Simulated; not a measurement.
# Te6Li2Eu2, r2SCAN +U: a self-consistent calculation at fixed positions

Program: an electronic-structure code (development build), plane waves with its own PAW datasets. The cell is a known structure type with other elements put in, at an estimated volume. It was generated, and needn't be a real material.

## Input

Lengths are in Å, energies in eV and positions fractional. Keys for the starting density, mixing and convergence are left out.

```yaml
crystal:
  lattice:
    - [4.90021831, 4.90021831, 0.0]
    - [0.0, 4.90021831, 4.90021831]
    - [4.90021831, 0.0, 4.90021831]
  atoms:
    - { symbol: Te, position: [0.25, 0.75, 0.25] }
    - { symbol: Te, position: [0.75, 0.25, 0.75] }
    - { symbol: Te, position: [0.25, 0.25, 0.75] }
    - { symbol: Te, position: [0.75, 0.75, 0.25] }
    - { symbol: Te, position: [0.25, 0.75, 0.75] }
    - { symbol: Te, position: [0.75, 0.25, 0.25] }
    - { symbol: Li, position: [0.0, 0.0, 0.0] }
    - { symbol: Li, position: [0.5, 0.5, 0.5] }
    - { symbol: Eu, position: [0.25, 0.25, 0.25], spin: 7.0 }
    - { symbol: Eu, position: [0.75, 0.75, 0.75], spin: -7.0 }
kpoints:
  mp_grid: { grid: [3, 3, 3], shift: [0.0, 0.0, 0.0] }
magnetization:
  spin_polarized: true
scf:
  occupations: { method: gaussian, width: 0.1738 }
hamiltonian:
  pseudopotentials: { kind: paw }
  xc: r2scan
  hubbard: { projectors: atomic, sites: [{ species: Eu, l: f, u_eff: 5.71 }] }
basis:
  ecutwfc: 500
```

## Result

- Free energy: -59944.7327 eV per cell, -5994.4733 eV per atom (its zero depends on the PAW datasets)
- Energy extrapolated to zero smearing: -59944.6943 eV per cell
- Valence electrons: 136
- k-points at the start of the run: 4
- Spin: collinear
- Total spin moment of the cell: about 0.0 μB

Electrons near each atom are the smooth valence density's integral over a sphere (radii in Å: Te 1.40, Li 1.40, Eu 1.40). The spheres may overlap, only waves up to 11 Å⁻¹ are summed, and the values aren't ionic charges. The spin moments are the program's own, from other spheres that don't overlap.

| Atom | Electrons | Spin moment, μB |
|---|---|---|
| Te 1 | 14.19 | 0.00 |
| Te 2 | 14.19 | 0.00 |
| Te 3 | 14.19 | 0.00 |
| Te 4 | 14.19 | 0.00 |
| Te 5 | 14.19 | 0.00 |
| Te 6 | 14.19 | 0.00 |
| Li 7 | 3.80 | 0.00 |
| Li 8 | 3.80 | 0.00 |
| Eu 9 | 14.82 | 6.99 |
| Eu 10 | 14.82 | -6.99 |

Long-wave Fourier components of the smooth valence density, as its integral over the cell times exp(-iG·r), in electrons:

| h k l | d, Å | Re | Im |
|---|---|---|---|
| 0 1 1 | 4.900 | 3.96 | 0.00 |
| 1 0 1 | 4.900 | 3.96 | 0.00 |
| 1 1 0 | 4.900 | 3.96 | 0.00 |
| 0 1 -1 | 3.465 | 4.78 | 0.00 |
| 1 0 -1 | 3.465 | 4.78 | 0.00 |
| 1 1 2 | 3.465 | 4.78 | 0.00 |
| 1 2 1 | 3.465 | 4.78 | 0.00 |
| 1 -1 0 | 3.465 | 4.78 | 0.00 |
| 2 1 1 | 3.465 | 4.78 | 0.00 |
| 0 0 2 | 2.829 | -68.3 | 0.00 |
| 0 2 0 | 2.829 | -68.3 | 0.00 |
| 2 0 0 | 2.829 | -68.3 | 0.00 |
| 2 2 2 | 2.829 | -68.3 | 0.00 |
| 0 2 2 | 2.450 | 65.3 | 0.00 |

This state isn't known to be the ground state.
